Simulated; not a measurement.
# FIrBa2O6, r2SCAN +U: a self-consistent calculation at fixed positions

Program: an electronic-structure code (development build), plane waves with its own PAW datasets. The cell is a known structure type with other elements put in, at an estimated volume. It was generated, and needn't be a real material.

## Input

Lengths are in Å, energies in eV and positions fractional. Keys for the starting density, mixing and convergence are left out.

```yaml
crystal:
  lattice:
    - [0.0, 4.02658769, 4.02658769]
    - [4.02658769, 0.0, 4.02658769]
    - [4.02658769, 4.02658769, 0.0]
  atoms:
    - { symbol: F, position: [0.0, 0.0, 0.0] }
    - { symbol: Ir, position: [0.5, 0.5, 0.5] }
    - { symbol: Ba, position: [0.25, 0.25, 0.25] }
    - { symbol: Ba, position: [0.75, 0.75, 0.75] }
    - { symbol: O, position: [0.77, 0.23, 0.23] }
    - { symbol: O, position: [0.23, 0.77, 0.23] }
    - { symbol: O, position: [0.23, 0.77, 0.77] }
    - { symbol: O, position: [0.77, 0.23, 0.77] }
    - { symbol: O, position: [0.23, 0.23, 0.77] }
    - { symbol: O, position: [0.77, 0.77, 0.23] }
kpoints:
  mp_grid: { grid: [4, 4, 4], shift: [0.0, 0.0, 0.0] }
magnetization:
  spin_polarized: false
scf:
  occupations: { method: fermi_dirac, width: 0.0804 }
  lower_state_search: "off"
hamiltonian:
  pseudopotentials: { kind: paw }
  xc: r2scan
  hubbard:
    projectors: all-electron-ortho-atomic
    sites: [{ species: Ir, l: d, u: 1.85, j: 0.4 }]
basis:
  ecutwfc: 500
```

## Result

- Free energy: -28085.7550 eV per cell, -2808.5755 eV per atom (its zero depends on the PAW datasets)
- Energy extrapolated to zero smearing: -28085.6225 eV per cell
- Valence electrons: 80
- k-points at the start of the run: 8
- Spin: not polarised

Electrons near each atom are the smooth valence density's integral over a sphere (radii in Å: F 0.96, Ir 1.40, Ba 1.40, O 0.95). The spheres may overlap, only waves up to 11 Å⁻¹ are summed, and the values aren't ionic charges.

| Atom | Electrons |
|---|---|
| F 1 | 6.53 |
| Ir 2 | 15.71 |
| Ba 3 | 7.40 |
| Ba 4 | 7.40 |
| O 5 | 5.47 |
| O 6 | 5.47 |
| O 7 | 5.47 |
| O 8 | 5.47 |
| O 9 | 5.47 |
| O 10 | 5.47 |

Eigenvalues of the Hubbard occupation matrices (for one spin):

- Ir 2 5d: 0.59 0.59 0.81 0.81 0.81

Long-wave Fourier components of the smooth valence density, as its integral over the cell times exp(-iG·r), in electrons:

| h k l | d, Å | Re | Im |
|---|---|---|---|
| 0 0 1 | 4.649 | -3.01 | 0.00 |
| 0 1 0 | 4.649 | -3.01 | 0.00 |
| 1 0 0 | 4.649 | -3.01 | 0.00 |
| 1 1 1 | 4.649 | -3.01 | 0.00 |
| 0 1 1 | 4.027 | 18.0 | 0.00 |
| 1 0 1 | 4.027 | 18.0 | 0.00 |
| 1 1 0 | 4.027 | 18.0 | 0.00 |
| 0 1 -1 | 2.847 | 12.5 | 0.00 |
| 1 0 -1 | 2.847 | 12.5 | 0.00 |
| 1 1 2 | 2.847 | 12.5 | 0.00 |
| 1 2 1 | 2.847 | 12.5 | 0.00 |
| 1 -1 0 | 2.847 | 12.5 | 0.00 |
| 2 1 1 | 2.847 | 12.5 | 0.00 |
| 0 1 2 | 2.428 | -4.04 | 0.00 |

This state isn't known to be the ground state.
